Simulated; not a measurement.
# Ni4Tb2P4, PBE: a self-consistent calculation at fixed positions

Program: an electronic-structure code (development build), plane waves with its own PAW datasets. The cell is strained, with displaced atoms. It was generated, and needn't be a real material.

## Input

Lengths are in Å, energies in eV and positions fractional. Keys for the starting density, mixing and convergence are left out.

```yaml
crystal:
  lattice:
    - [-1.944573, 1.837854, 4.693024]
    - [3.892999, -0.023002, 0.011101]
    - [1.898568, 5.523087, -4.715978]
  atoms:
    - { symbol: Ni, position: [0.125416, 0.225499, 0.635495] }
    - { symbol: Ni, position: [0.582554, 0.271246, 0.121609] }
    - { symbol: Ni, position: [0.394053, 0.74334, 0.850588] }
    - { symbol: Ni, position: [0.853489, 0.717864, 0.38545] }
    - { symbol: Tb, position: [0.989821, 0.987799, 0.00115] }
    - { symbol: Tb, position: [0.47375, 0.005359, 0.487658] }
    - { symbol: P, position: [0.058733, 0.377553, 0.326764] }
    - { symbol: P, position: [0.565455, 0.386335, 0.808504] }
    - { symbol: P, position: [0.426108, 0.606444, 0.19427] }
    - { symbol: P, position: [0.963438, 0.670426, 0.681032] }
kpoints:
  mp_grid: { grid: [4, 5, 3], shift: [0.0, 0.5, 0.5] }
magnetization:
  spin_polarized: false
scf:
  occupations: { method: fermi_dirac }
  lower_state_search: "off"
hamiltonian:
  pseudopotentials: { kind: paw }
  xc: pbe
basis:
  ecutwfc: 420
```

## Result

- Free energy: -46267.6428 eV per cell, -4626.7643 eV per atom (its zero depends on the PAW datasets)
- Energy extrapolated to zero smearing: -46266.8554 eV per cell
- Valence electrons: 130
- k-points at the start of the run: 31
- Spin: not polarised

Electrons near each atom are the smooth valence density's integral over a sphere (radii in Å: Ni 1.38, Tb 1.40, P 1.39). The spheres may overlap, only waves up to 11 Å⁻¹ are summed, and the values aren't ionic charges.

| Atom | Electrons |
|---|---|
| Ni 1 | 18.64 |
| Ni 2 | 18.32 |
| Ni 3 | 18.47 |
| Ni 4 | 18.51 |
| Tb 5 | 17.04 |
| Tb 6 | 17.11 |
| P 7 | 5.12 |
| P 8 | 5.33 |
| P 9 | 5.32 |
| P 10 | 5.62 |

Long-wave Fourier components of the smooth valence density, as the integral over the cell of the density times exp(-iG·r), in electrons:

| h k l | d, Å | Re | Im |
|---|---|---|---|
| 0 0 1 | 6.869 | -2.37 | 2.15 |
| 1 0 0 | 4.760 | -5.04 | -2.70 |
| 1 0 -1 | 4.704 | -32.5 | -1.29 |
| 0 1 0 | 3.604 | 16.4 | 0.94 |
| 1 -1 -1 | 3.590 | 28.3 | 1.50 |
| 0 0 2 | 3.434 | 15.5 | 1.36 |
| 1 0 1 | 3.420 | 17.2 | 3.49 |
| 1 -1 0 | 3.397 | 7.99 | -6.88 |
| 0 1 1 | 3.370 | -3.06 | 2.07 |
| 1 0 -2 | 3.359 | 9.18 | 6.70 |
| 0 1 -1 | 3.039 | 0.86 | -5.41 |
| 1 -1 -2 | 3.003 | 7.13 | -1.92 |
| 1 -1 1 | 2.691 | -23.8 | 2.23 |
| 0 1 2 | 2.658 | -24.3 | -3.04 |

This state isn't known to be the ground state. Spin polarisation was switched off, and a magnetic state may lie much lower.
